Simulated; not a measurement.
# Te6Mo6Ag, PBE: a self-consistent calculation at fixed positions

Program: an electronic-structure code (development build), plane waves with its own PAW datasets. The cell is strained, with displaced atoms. It was generated, and needn't be a real material.

## Input

Lengths are in Å, energies in eV and positions fractional. Keys for the starting density, mixing and convergence are left out.

```yaml
crystal:
  lattice:
    - [0.000988, 4.613911, 0.00028]
    - [8.784014, -2.305076, -0.00085]
    - [4.421549, 0.000457, -8.048599]
  atoms:
    - { symbol: Te, position: [0.882201, 0.769631, 0.643517] }
    - { symbol: Te, position: [0.096774, 0.222875, 0.358201] }
    - { symbol: Mo, position: [0.723144, 0.426222, 0.687305] }
    - { symbol: Mo, position: [0.265428, 0.574287, 0.304742] }
    - { symbol: Ag, position: [0.996163, 0.000925, 0.005797] }
    - { symbol: Mo, position: [0.853302, 0.700308, 0.380133] }
    - { symbol: Mo, position: [0.132688, 0.304766, 0.62574] }
    - { symbol: Te, position: [0.794484, 0.64197, 0.09495] }
    - { symbol: Te, position: [0.191858, 0.360963, 0.894073] }
    - { symbol: Te, position: [0.507281, 0.073826, 0.747106] }
    - { symbol: Te, position: [0.453956, 0.913885, 0.255886] }
    - { symbol: Mo, position: [0.686043, 0.362725, 0.441019] }
    - { symbol: Mo, position: [0.310777, 0.634898, 0.56384] }
kpoints:
  mp_grid: { grid: [4, 3, 3], shift: [0.5, 0.0, 0.5] }
magnetization:
  spin_polarized: false
scf:
  occupations: { method: fermi_dirac }
  lower_state_search: "off"
hamiltonian:
  pseudopotentials: { kind: paw }
  xc: pbe
basis:
  ecutwfc: 420
```

## Result

- Free energy: -79208.7500 eV per cell, -6092.9808 eV per atom (its zero depends on the PAW datasets)
- Energy extrapolated to zero smearing: -79208.6730 eV per cell
- Valence electrons: 199
- k-points at the start of the run: 18
- Spin: not polarised

Electrons near each atom are the smooth valence density's integral over a sphere (radii in Å: Te 1.40, Mo 1.40, Ag 1.40). The spheres may overlap, only waves up to 11 Å⁻¹ are summed, and the values aren't ionic charges.

| Atom | Electrons |
|---|---|
| Te 1 | 14.18 |
| Te 2 | 14.14 |
| Mo 3 | 12.88 |
| Mo 4 | 12.77 |
| Ag 5 | 17.99 |
| Mo 6 | 12.85 |
| Mo 7 | 12.88 |
| Te 8 | 14.15 |
| Te 9 | 14.22 |
| Te 10 | 14.18 |
| Te 11 | 14.23 |
| Mo 12 | 12.82 |
| Mo 13 | 12.86 |

Long-wave Fourier components of the smooth valence density, as its integral over the cell times exp(-iG·r), in electrons:

| h k l | d, Å | Re | Im |
|---|---|---|---|
| 0 0 1 | 8.048 | -28.8 | 0.74 |
| 0 1 1 | 7.723 | 53.7 | -1.26 |
| 0 1 0 | 7.699 | -18.5 | 1.19 |
| 0 1 2 | 4.587 | 18.2 | 0.85 |
| 0 1 -1 | 4.571 | 4.11 | 1.87 |
| 1 0 0 | 4.420 | 21.0 | -0.56 |
| 1 -1 0 | 4.419 | 18.0 | 0.37 |
| 0 2 1 | 4.392 | 19.8 | 0.15 |
| 1 0 1 | 4.122 | 6.10 | -1.56 |
| 1 -1 -1 | 4.122 | 10.7 | 0.03 |
| 0 0 2 | 4.024 | -5.85 | -1.30 |
| 0 2 2 | 3.861 | -11.4 | -3.18 |
| 0 2 0 | 3.849 | -5.35 | 0.24 |
| 1 0 -1 | 3.667 | 11.5 | 0.41 |

This state isn't known to be the ground state.
